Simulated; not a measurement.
# F12Ag2Pd2, PBE: a self-consistent calculation at fixed positions

Program: an electronic-structure code (development build), plane waves with its own PAW datasets. The cell is strained, with displaced atoms. It was generated, and needn't be a real material.

## Input

Lengths are in Å, energies in eV and positions fractional. Keys for the starting density, mixing and convergence are left out.

```yaml
crystal:
  lattice:
    - [2.347844, 4.377866, 0.024468]
    - [-5.007062, 0.064633, -0.033007]
    - [-2.179249, -1.242301, 9.441556]
  atoms:
    - { symbol: F, position: [0.322169, 0.925016, 0.144371] }
    - { symbol: F, position: [0.630358, 0.044474, 0.873067] }
    - { symbol: F, position: [0.029773, 0.402509, 0.370403] }
    - { symbol: F, position: [0.971043, 0.520592, 0.639623] }
    - { symbol: Ag, position: [0.522478, 0.514309, 0.48673] }
    - { symbol: F, position: [0.767975, 0.859116, 0.36171] }
    - { symbol: F, position: [0.307266, 0.143512, 0.655378] }
    - { symbol: Ag, position: [0.990656, 0.029627, 0.004323] }
    - { symbol: F, position: [0.423055, 0.165919, 0.356222] }
    - { symbol: F, position: [0.560948, 0.831495, 0.627965] }
    - { symbol: F, position: [0.000928, 0.299636, 0.110528] }
    - { symbol: F, position: [0.017979, 0.758684, 0.867714] }
    - { symbol: F, position: [0.651171, 0.520372, 0.141334] }
    - { symbol: F, position: [0.362137, 0.478233, 0.861227] }
    - { symbol: Pd, position: [0.686623, 0.207347, 0.24838] }
    - { symbol: Pd, position: [0.335132, 0.807972, 0.74891] }
kpoints:
  mp_grid: { grid: [4, 4, 2], shift: [0.5, 0.0, 0.5] }
magnetization:
  spin_polarized: false
scf:
  occupations: { method: fermi_dirac }
  lower_state_search: "off"
hamiltonian:
  pseudopotentials: { kind: paw }
  xc: pbe
basis:
  ecutwfc: 420
```

## Result

- Free energy: -38810.3574 eV per cell, -2425.6473 eV per atom (its zero depends on the PAW datasets)
- Energy extrapolated to zero smearing: -38810.2247 eV per cell
- Valence electrons: 158
- k-points at the start of the run: 16
- Spin: not polarised

Electrons near each atom are the smooth valence density's integral over a sphere (radii in Å: F 0.96, Ag 1.40, Pd 1.40). The spheres may overlap, only waves up to 11 Å⁻¹ are summed, and the values aren't ionic charges.

| Atom | Electrons |
|---|---|
| F 1 | 6.68 |
| F 2 | 6.78 |
| F 3 | 6.72 |
| F 4 | 6.64 |
| Ag 5 | 18.00 |
| F 6 | 6.71 |
| F 7 | 6.77 |
| Ag 8 | 18.29 |
| F 9 | 6.77 |
| F 10 | 6.78 |
| F 11 | 6.72 |
| F 12 | 6.64 |
| F 13 | 6.77 |
| F 14 | 6.73 |
| Pd 15 | 18.62 |
| Pd 16 | 18.92 |

Long-wave Fourier components of the smooth valence density, as its integral over the cell times exp(-iG·r), in electrons:

| h k l | d, Å | Re | Im |
|---|---|---|---|
| 0 0 1 | 9.458 | 1.37 | -1.54 |
| 0 0 2 | 4.729 | -8.09 | 1.87 |
| 0 1 0 | 4.403 | 8.63 | -3.29 |
| 1 0 0 | 4.370 | -15.1 | 2.17 |
| 0 1 1 | 4.215 | -6.56 | -0.68 |
| 1 -1 -1 | 4.186 | 4.31 | 6.28 |
| 1 0 -1 | 4.181 | 0.12 | 1.13 |
| 1 -1 0 | 4.128 | -4.19 | 2.67 |
| 0 1 -1 | 3.800 | 57.3 | -5.17 |
| 1 0 1 | 3.783 | 55.4 | -5.24 |
| 1 -1 -2 | 3.586 | 56.2 | -0.05 |
| 1 -1 1 | 3.477 | -5.62 | -0.39 |
| 0 1 2 | 3.464 | -9.39 | -0.45 |
| 1 0 -2 | 3.442 | 18.3 | 6.04 |

This state isn't known to be the ground state.
